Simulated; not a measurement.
# O2Na5SNi, r2SCAN: a self-consistent calculation at fixed positions

Program: an electronic-structure code (development build), plane waves with its own PAW datasets. The cell is disordered. It was generated, and needn't be a real material.

## Input

Lengths are in Å, energies in eV and positions fractional. Keys for the starting density, mixing and convergence are left out.

```yaml
crystal:
  lattice:
    - [5.815306, 0.92642, 0.881646]
    - [0.554324, 5.191285, 0.203402]
    - [0.593716, 0.57459, 6.165762]
  atoms:
    - { symbol: O, position: [0.482761, 0.459238, 0.864188] }
    - { symbol: O, position: [0.657879, 0.696456, 0.490925] }
    - { symbol: Na, position: [0.079343, 0.656184, 0.308281] }
    - { symbol: Na, position: [0.664254, 0.633557, 0.105805] }
    - { symbol: Na, position: [0.70258, 0.041424, 0.695861] }
    - { symbol: Na, position: [0.23815, 0.836804, 0.68228] }
    - { symbol: S, position: [0.421121, 0.214205, 0.401926] }
    - { symbol: Na, position: [0.240559, 0.148956, 0.063053] }
    - { symbol: Ni, position: [0.986291, 0.381912, 0.731785] }
kpoints:
  mp_grid: { grid: [3, 4, 3], shift: [0.5, 0.5, 0.5] }
magnetization:
  spin_polarized: false
scf:
  occupations: { method: fermi_dirac }
  lower_state_search: "off"
hamiltonian:
  pseudopotentials: { kind: paw }
  xc: r2scan
total_charge: 2
basis:
  ecutwfc: 500
```

## Result

- Free energy: -15333.6794 eV per cell, -1703.7422 eV per atom (its zero depends on the PAW datasets)
- Energy extrapolated to zero smearing: -15333.5384 eV per cell
- Valence electrons: 79
- k-points at the start of the run: 18
- Spin: not polarised

Electrons near each atom are the smooth valence density's integral over a sphere (radii in Å: O 0.95, Na 1.40, S 1.32, Ni 1.38). The spheres may overlap, only waves up to 11 Å⁻¹ are summed, and the values aren't ionic charges.

| Atom | Electrons |
|---|---|
| O 1 | 5.30 |
| O 2 | 5.28 |
| Na 3 | 8.20 |
| Na 4 | 8.20 |
| Na 5 | 8.25 |
| Na 6 | 8.28 |
| S 7 | 4.93 |
| Na 8 | 8.22 |
| Ni 9 | 16.85 |

Long-wave Fourier components of the smooth valence density, as its integral over the cell times exp(-iG·r), in electrons:

| h k l | d, Å | Re | Im |
|---|---|---|---|
| 0 0 1 | 5.998 | -3.18 | 17.0 |
| 1 0 0 | 5.593 | 4.73 | -1.98 |
| 0 1 0 | 5.024 | -11.6 | -0.98 |
| 1 0 1 | 4.652 | -7.88 | 5.02 |
| 1 1 0 | 4.279 | -13.6 | -11.0 |
| 0 1 1 | 4.010 | 8.67 | -6.84 |
| 1 1 1 | 3.964 | 8.20 | -4.17 |
| 0 1 -1 | 3.710 | -15.2 | -7.05 |
| 1 0 -1 | 3.693 | -0.49 | -10.7 |
| 1 -1 0 | 3.360 | -3.83 | -0.23 |
| 1 1 -1 | 3.143 | -7.17 | -12.6 |
| 1 -1 1 | 3.043 | -1.06 | -21.1 |
| 0 0 2 | 2.999 | -16.9 | -11.6 |
| 1 0 2 | 2.936 | -15.8 | -1.08 |

This state isn't known to be the ground state.
